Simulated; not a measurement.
# Hf2O2Ni2, PBEsol: a self-consistent calculation at fixed positions

Program: an electronic-structure code (development build), plane waves with its own PAW datasets. The cell is a known structure type with other elements put in, then strained and with its atoms displaced. It was generated, and needn't be a real material.

## Input

Lengths are in Å, energies in eV and positions fractional. Keys for the starting density, mixing and convergence are left out.

```yaml
crystal:
  lattice:
    - [3.380563, 0.021025, 0.0154]
    - [0.021025, 3.39531, -0.017853]
    - [0.026103, -0.03026, 5.731561]
  atoms:
    - { symbol: Hf, position: [0.988943, 0.534025, 0.659759] }
    - { symbol: Hf, position: [0.514431, 0.982267, 0.367228] }
    - { symbol: O, position: [0.012804, 0.021385, 0.998938] }
    - { symbol: O, position: [0.525506, 0.505266, 0.997525] }
    - { symbol: Ni, position: [0.038741, 0.520052, 0.195128] }
    - { symbol: Ni, position: [0.501939, 0.970089, 0.806149] }
kpoints:
  mp_grid: { grid: [5, 5, 3], shift: [0.0, 0.5, 0.0] }
magnetization:
  spin_polarized: false
scf:
  occupations: { method: gaussian, width: 0.0102 }
  lower_state_search: "off"
hamiltonian:
  pseudopotentials: { kind: paw }
  xc: pbesol
basis:
  ecutwfc: 420
```

## Result

- Free energy: -43926.0725 eV per cell, -7321.0121 eV per atom (its zero depends on the PAW datasets)
- Energy extrapolated to zero smearing: -43926.0725 eV per cell
- Valence electrons: 100
- k-points at the start of the run: 38
- Spin: not polarised

Electrons near each atom are the smooth valence density's integral over a sphere (radii in Å: Hf 1.40, O 0.95, Ni 1.38). The spheres may overlap, only waves up to 11 Å⁻¹ are summed, and the values aren't ionic charges.

| Atom | Electrons |
|---|---|
| Hf 1 | 24.39 |
| Hf 2 | 24.36 |
| O 3 | 5.67 |
| O 4 | 5.68 |
| Ni 5 | 18.46 |
| Ni 6 | 18.71 |

Long-wave Fourier components of the smooth valence density, as its integral over the cell times exp(-iG·r), in electrons:

| h k l | d, Å | Re | Im |
|---|---|---|---|
| 0 0 1 | 5.731 | -5.55 | 2.44 |
| 0 1 0 | 3.395 | 0.12 | 10.1 |
| 1 0 0 | 3.380 | -0.34 | 0.09 |
| 0 1 -1 | 2.935 | 0.00 | -0.57 |
| 1 0 1 | 2.923 | -1.00 | -0.38 |
| 0 1 1 | 2.907 | -4.83 | -3.91 |
| 1 0 -1 | 2.900 | 5.16 | -4.26 |
| 0 0 2 | 2.866 | -20.7 | 1.85 |
| 1 1 0 | 2.410 | -45.0 | 2.54 |
| 1 -1 0 | 2.381 | -44.3 | 2.36 |
| 1 1 -1 | 2.223 | 11.8 | 0.19 |
| 1 1 1 | 2.221 | 19.6 | -3.30 |
| 1 -1 1 | 2.209 | 19.4 | 0.27 |
| 0 1 -2 | 2.201 | 3.79 | -43.8 |

This state isn't known to be the ground state.
